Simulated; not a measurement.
# Li2Sn2Ag4, a composed functional: a self-consistent calculation at fixed positions

Program: an electronic-structure code (development build), plane waves with its own PAW datasets. The cell is a crystal's, with a point defect. It was generated, and needn't be a real material.

## Input

Lengths are in Å, energies in eV and positions fractional. Keys for the starting density, mixing and convergence are left out.

```yaml
crystal:
  lattice:
    - [-6.492668, 3.28546, 3.255855]
    - [3.215778, -0.019787, 3.21453]
    - [3.221336, 3.260808, -0.025345]
  atoms:
    - { symbol: Li, position: [0.251966, 0.797816, 0.737065] }
    - { symbol: Li, position: [0.737268, 0.253215, 0.221145] }
    - { symbol: Sn, position: [0.973371, 0.920391, 0.061395] }
    - { symbol: Ag, position: [0.507251, 0.470581, 0.495076] }
    - { symbol: Ag, position: [0.15302, 0.424301, 0.378829] }
    - { symbol: Ag, position: [0.621206, 0.895239, 0.84707] }
    - { symbol: Sn, position: [0.344371, 0.129235, 0.078593] }
    - { symbol: Ag, position: [0.851745, 0.713769, 0.527534] }
kpoints:
  mp_grid: { grid: [3, 5, 5], shift: [0.5, 0.0, 0.0] }
magnetization:
  spin_polarized: false
scf:
  occupations: { method: cold, width: 0.0901 }
  lower_state_search: "off"
hamiltonian:
  pseudopotentials: { kind: paw }
  xc: { exchange: r2scan, correlation: pbe }
basis:
  ecutwfc: 500
```

## Result

- Free energy: -42900.0990 eV per cell, -5362.5124 eV per atom (its zero depends on the PAW datasets)
- Energy extrapolated to zero smearing: -42900.0986 eV per cell
- Valence electrons: 110
- k-points at the start of the run: 38
- Spin: not polarised

Electrons near each atom are the smooth valence density's integral over a sphere (radii in Å: Li 1.40, Sn 1.40, Ag 1.40). The spheres may overlap, only waves up to 11 Å⁻¹ are summed, and the values aren't ionic charges.

| Atom | Electrons |
|---|---|
| Li 1 | 2.93 |
| Li 2 | 2.84 |
| Sn 3 | 12.62 |
| Ag 4 | 18.26 |
| Ag 5 | 18.20 |
| Ag 6 | 18.19 |
| Sn 7 | 12.35 |
| Ag 8 | 18.41 |

Long-wave Fourier components of the smooth valence density, as the integral over the cell of the density times exp(-iG·r), in electrons:

| h k l | d, Å | Re | Im |
|---|---|---|---|
| 1 0 0 | 7.524 | -4.67 | 4.34 |
| 0 0 1 | 3.939 | -13.5 | -4.43 |
| 0 1 0 | 3.898 | -3.18 | 11.4 |
| 1 -1 -1 | 3.882 | -7.86 | 4.51 |
| 2 0 0 | 3.762 | 7.30 | -3.67 |
| 1 0 -1 | 3.758 | 15.4 | 10.5 |
| 1 -1 0 | 3.749 | 26.5 | 0.96 |
| 0 1 1 | 3.719 | 26.9 | 8.69 |
| 1 0 1 | 3.272 | -18.0 | -14.8 |
| 2 -1 -1 | 3.232 | -23.2 | -5.67 |
| 1 1 0 | 3.231 | -22.0 | 18.3 |
| 2 -1 0 | 2.990 | 2.73 | 4.10 |
| 2 0 -1 | 2.981 | -5.58 | -1.37 |
| 1 1 1 | 2.967 | 2.94 | -10.3 |

This state isn't known to be the ground state.
